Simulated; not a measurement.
# Mo2O8Br2Zn2, a composed functional: a self-consistent calculation at fixed positions

Program: an electronic-structure code (development build), plane waves with its own PAW datasets. The cell is a known structure type with other elements put in, then strained and with its atoms displaced. It was generated, and needn't be a real material.

## Input

Lengths are in Å, energies in eV and positions fractional. Keys for the starting density, mixing and convergence are left out.

```yaml
crystal:
  lattice:
    - [6.977574, 0.093981, -0.006718]
    - [0.093981, 6.989313, 0.114507]
    - [-0.005114, 0.087165, 5.252547]
  atoms:
    - { symbol: Mo, position: [0.752408, 0.248964, 0.001708] }
    - { symbol: Mo, position: [0.24354, 0.753167, 0.000613] }
    - { symbol: O, position: [0.253438, 0.962781, 0.195898] }
    - { symbol: O, position: [0.539954, 0.24817, 0.209481] }
    - { symbol: O, position: [0.250624, 0.530756, 0.207942] }
    - { symbol: O, position: [0.952655, 0.246448, 0.210515] }
    - { symbol: O, position: [0.751892, 0.042224, 0.787834] }
    - { symbol: O, position: [0.033115, 0.755202, 0.792107] }
    - { symbol: O, position: [0.747314, 0.468321, 0.790832] }
    - { symbol: O, position: [0.461249, 0.755216, 0.794137] }
    - { symbol: Br, position: [0.248687, 0.256308, 0.69514] }
    - { symbol: Br, position: [0.747217, 0.7499, 0.294879] }
    - { symbol: Zn, position: [0.248808, 0.254085, 0.260471] }
    - { symbol: Zn, position: [0.748504, 0.748312, 0.721928] }
kpoints:
  mp_grid: { grid: [3, 3, 4], shift: [0.0, 0.0, 0.5] }
magnetization:
  spin_polarized: false
scf:
  occupations: { method: methfessel_paxton, width: 0.1499 }
  lower_state_search: "off"
hamiltonian:
  pseudopotentials: { kind: paw }
  xc: { exchange: r2scan, correlation: pbe }
basis:
  ecutwfc: 500
```

## Result

- Free energy: -26715.5117 eV per cell, -1908.2508 eV per atom (its zero depends on the PAW datasets)
- Energy extrapolated to zero smearing: -26715.5055 eV per cell
- Valence electrons: 114
- k-points at the start of the run: 18
- Spin: not polarised

Electrons near each atom are the smooth valence density's integral over a sphere (radii in Å: Mo 1.40, O 0.95, Br 1.40, Zn 1.40). The spheres may overlap, only waves up to 11 Å⁻¹ are summed, and the values aren't ionic charges.

| Atom | Electrons |
|---|---|
| Mo 1 | 13.64 |
| Mo 2 | 13.51 |
| O 3 | 5.68 |
| O 4 | 5.66 |
| O 5 | 5.67 |
| O 6 | 5.73 |
| O 7 | 5.63 |
| O 8 | 5.68 |
| O 9 | 5.66 |
| O 10 | 5.64 |
| Br 11 | 6.06 |
| Br 12 | 6.08 |
| Zn 13 | 11.58 |
| Zn 14 | 11.64 |

Long-wave Fourier components of the smooth valence density, as its integral over the cell times exp(-iG·r), in electrons:

| h k l | d, Å | Re | Im |
|---|---|---|---|
| 0 1 0 | 6.984 | 0.11 | -0.21 |
| 1 0 0 | 6.976 | 0.37 | 0.56 |
| 0 0 1 | 5.250 | 27.5 | -0.27 |
| 1 1 0 | 5.004 | 1.19 | 0.20 |
| 1 -1 0 | 4.870 | -0.94 | 0.09 |
| 0 1 1 | 4.265 | -25.8 | -0.27 |
| 1 0 -1 | 4.200 | 26.1 | -1.43 |
| 1 0 1 | 4.190 | -25.2 | -1.09 |
| 0 1 -1 | 4.132 | 27.1 | -0.77 |
| 1 1 1 | 3.662 | 25.1 | -0.39 |
| 1 -1 -1 | 3.616 | -25.0 | -1.24 |
| 1 1 -1 | 3.583 | 23.8 | -0.34 |
| 1 -1 1 | 3.527 | -23.4 | -0.51 |
| 0 2 0 | 3.492 | -43.8 | 0.88 |

This state isn't known to be the ground state.
